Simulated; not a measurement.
# Fe4Si4O12, PBE: a self-consistent calculation at fixed positions

Program: an electronic-structure code (development build), plane waves with its own PAW datasets. The cell matches entry 1550517 of the Crystallography Open Database, at 0.975 times its volume per atom.

## Input

Lengths are in Å, energies in eV and positions fractional. Keys for the starting density, mixing and convergence are left out.

```yaml
crystal:
  lattice:
    - [9.99606114, 5.43130559, 0.0]
    - [4.99803057, -2.71565279, 0.0]
    - [0.0, 0.0, -2.47373265]
  atoms:
    - { symbol: Fe, position: [0.25, 0.0, 0.0] }
    - { symbol: Fe, position: [0.75, 0.0, 0.0] }
    - { symbol: Fe, position: [0.0, 0.5, 0.0] }
    - { symbol: Fe, position: [0.5, 0.5, 0.0] }
    - { symbol: Si, position: [0.0, 0.0, 0.0] }
    - { symbol: Si, position: [0.5, 0.0, 0.0] }
    - { symbol: Si, position: [0.25, 0.5, 0.5] }
    - { symbol: Si, position: [0.75, 0.5, 0.5] }
    - { symbol: O, position: [0.351, 0.298, 0.0] }
    - { symbol: O, position: [0.851, 0.298, 0.0] }
    - { symbol: O, position: [0.149, 0.702, 0.0] }
    - { symbol: O, position: [0.649, 0.702, 0.0] }
    - { symbol: O, position: [0.168, 0.336, 0.5] }
    - { symbol: O, position: [0.668, 0.336, 0.5] }
    - { symbol: O, position: [0.332, 0.664, 0.5] }
    - { symbol: O, position: [0.832, 0.664, 0.5] }
    - { symbol: O, position: [0.0575, 0.115, 0.5] }
    - { symbol: O, position: [0.5575, 0.115, 0.5] }
    - { symbol: O, position: [0.4425, 0.885, 0.5] }
    - { symbol: O, position: [0.9425, 0.885, 0.5] }
kpoints:
  mp_grid: { grid: [2, 4, 7], shift: [0.0, 0.5, 0.0] }
magnetization:
  spin_polarized: true
scf:
  occupations: { method: methfessel_paxton, width: 0.082 }
hamiltonian:
  pseudopotentials: { kind: paw }
  xc: pbe
basis:
  ecutwfc: 420
```

## Result

- Free energy: -27268.7307 eV per cell, -1363.4365 eV per atom (its zero depends on the PAW datasets)
- Energy extrapolated to zero smearing: -27268.7318 eV per cell
- Valence electrons: 152
- k-points at the start of the run: 28 (the crystal's symmetry wasn't imposed)
- Spin: collinear
- Total spin moment of the cell: about 0.0 μB

Electrons near each atom are the smooth valence density's integral over a sphere (radii in Å: Fe 1.40, Si 1.40, O 0.95). The spheres may overlap, only waves up to 11 Å⁻¹ are summed, and the values aren't ionic charges. The spin moments are the program's own, from other spheres that don't overlap.

| Atom | Electrons | Spin moment, μB |
|---|---|---|
| Fe 1 | 16.14 | -3.22 |
| Fe 2 | 16.14 | 3.22 |
| Fe 3 | 16.14 | -3.22 |
| Fe 4 | 16.14 | 3.22 |
| Si 5 | 9.15 | 0.00 |
| Si 6 | 9.15 | 0.00 |
| Si 7 | 9.47 | 0.00 |
| Si 8 | 9.47 | 0.00 |
| O 9 | 6.29 | 0.00 |
| O 10 | 6.29 | 0.00 |
| O 11 | 6.29 | -0.02 |
| O 12 | 6.29 | 0.02 |
| O 13 | 6.04 | -0.19 |
| O 14 | 6.04 | 0.19 |
| O 15 | 6.04 | 0.00 |
| O 16 | 6.04 | 0.00 |
| O 17 | 6.07 | -0.11 |
| O 18 | 6.07 | 0.11 |
| O 19 | 6.07 | 0.00 |
| O 20 | 6.07 | 0.00 |

Long-wave Fourier components of the smooth valence density, as the integral over the cell of the density times exp(-iG·r), in electrons:

| h k l | d, Å | Re | Im |
|---|---|---|---|
| 2 1 0 | 4.998 | -31.7 | 0.01 |
| 2 0 0 | 4.772 | -1.40 | -0.03 |
| 0 1 0 | 4.772 | -1.39 | -0.03 |
| 4 1 0 | 2.840 | 2.64 | 0.00 |
| 2 2 0 | 2.840 | 2.63 | 0.00 |
| 2 -1 0 | 2.716 | -20.1 | 0.00 |
| 4 2 0 | 2.499 | 34.6 | 0.00 |
| 0 0 1 | 2.474 | 24.7 | 0.00 |
| 4 0 0 | 2.386 | 23.4 | 0.01 |
| 0 2 0 | 2.386 | 23.4 | 0.01 |
| 2 1 1 | 2.217 | -18.1 | -0.02 |
| 2 1 -1 | 2.217 | -18.1 | -0.02 |
| 2 0 1 | 2.196 | -6.45 | -0.01 |
| 2 0 -1 | 2.196 | -6.45 | -0.01 |

This state isn't known to be the ground state.
